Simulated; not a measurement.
# ScGa12, a composed functional: a self-consistent calculation at fixed positions

Program: an electronic-structure code (development build), plane waves with its own PAW datasets. The cell is a known structure type with other elements put in, at an estimated volume. It was generated, and needn't be a real material.

## Input

Lengths are in Å, energies in eV and positions fractional. Keys for the starting density, mixing and convergence are left out.

```yaml
crystal:
  lattice:
    - [0.0, 4.9028, 4.9028]
    - [4.9028, 0.0, 4.9028]
    - [4.9028, 4.9028, 0.0]
  atoms:
    - { symbol: Sc, position: [0.0, 0.0, 0.0] }
    - { symbol: Ga, position: [0.837, 0.5, 0.5] }
    - { symbol: Ga, position: [0.837, 0.5, 0.163] }
    - { symbol: Ga, position: [0.5, 0.837, 0.163] }
    - { symbol: Ga, position: [0.5, 0.837, 0.5] }
    - { symbol: Ga, position: [0.163, 0.5, 0.5] }
    - { symbol: Ga, position: [0.5, 0.163, 0.5] }
    - { symbol: Ga, position: [0.5, 0.163, 0.837] }
    - { symbol: Ga, position: [0.163, 0.5, 0.837] }
    - { symbol: Ga, position: [0.163, 0.837, 0.5] }
    - { symbol: Ga, position: [0.5, 0.5, 0.837] }
    - { symbol: Ga, position: [0.5, 0.5, 0.163] }
    - { symbol: Ga, position: [0.837, 0.163, 0.5] }
kpoints:
  mp_grid: { grid: [3, 3, 3], shift: [0.0, 0.0, 0.0] }
magnetization:
  spin_polarized: false
scf:
  occupations: { method: fermi_dirac }
  lower_state_search: "off"
hamiltonian:
  pseudopotentials: { kind: paw }
  xc: { exchange: { b88: 0.88, pbe: 0.12 }, correlation: pbe }
basis:
  ecutwfc: 420
```

## Result

- Free energy: -47632.4144 eV per cell, -3664.0319 eV per atom (its zero depends on the PAW datasets)
- Energy extrapolated to zero smearing: -47632.3652 eV per cell
- Valence electrons: 167
- k-points at the start of the run: 4
- Spin: not polarised

Electrons near each atom are the smooth valence density's integral over a sphere (radii in Å: Sc 1.40, Ga 1.40). The spheres may overlap, only waves up to 11 Å⁻¹ are summed, and the values aren't ionic charges.

| Atom | Electrons |
|---|---|
| Sc 1 | 9.21 |
| Ga 2 | 12.57 |
| Ga 3 | 12.57 |
| Ga 4 | 12.57 |
| Ga 5 | 12.57 |
| Ga 6 | 12.57 |
| Ga 7 | 12.57 |
| Ga 8 | 12.57 |
| Ga 9 | 12.57 |
| Ga 10 | 12.57 |
| Ga 11 | 12.57 |
| Ga 12 | 12.57 |
| Ga 13 | 12.57 |

Long-wave Fourier components of the smooth valence density, as its integral over the cell times exp(-iG·r), in electrons:

| h k l | d, Å | Re | Im |
|---|---|---|---|
| 0 0 1 | 5.661 | -24.3 | 0.00 |
| 0 1 0 | 5.661 | -24.3 | 0.00 |
| 1 0 0 | 5.661 | -24.3 | 0.00 |
| 1 1 1 | 5.661 | -24.3 | 0.00 |
| 0 1 1 | 4.903 | 6.64 | 0.00 |
| 1 0 1 | 4.903 | 6.64 | 0.00 |
| 1 1 0 | 4.903 | 6.64 | 0.00 |
| 1 2 1 | 3.467 | -23.3 | 0.00 |
| 2 1 1 | 3.467 | -23.3 | 0.00 |
| 0 1 -1 | 3.467 | -23.3 | 0.00 |
| 1 0 -1 | 3.467 | -23.3 | 0.00 |
| 1 1 2 | 3.467 | -23.3 | 0.00 |
| 1 -1 0 | 3.467 | -23.3 | 0.00 |
| 0 1 2 | 2.957 | 32.8 | 0.00 |

This state isn't known to be the ground state.
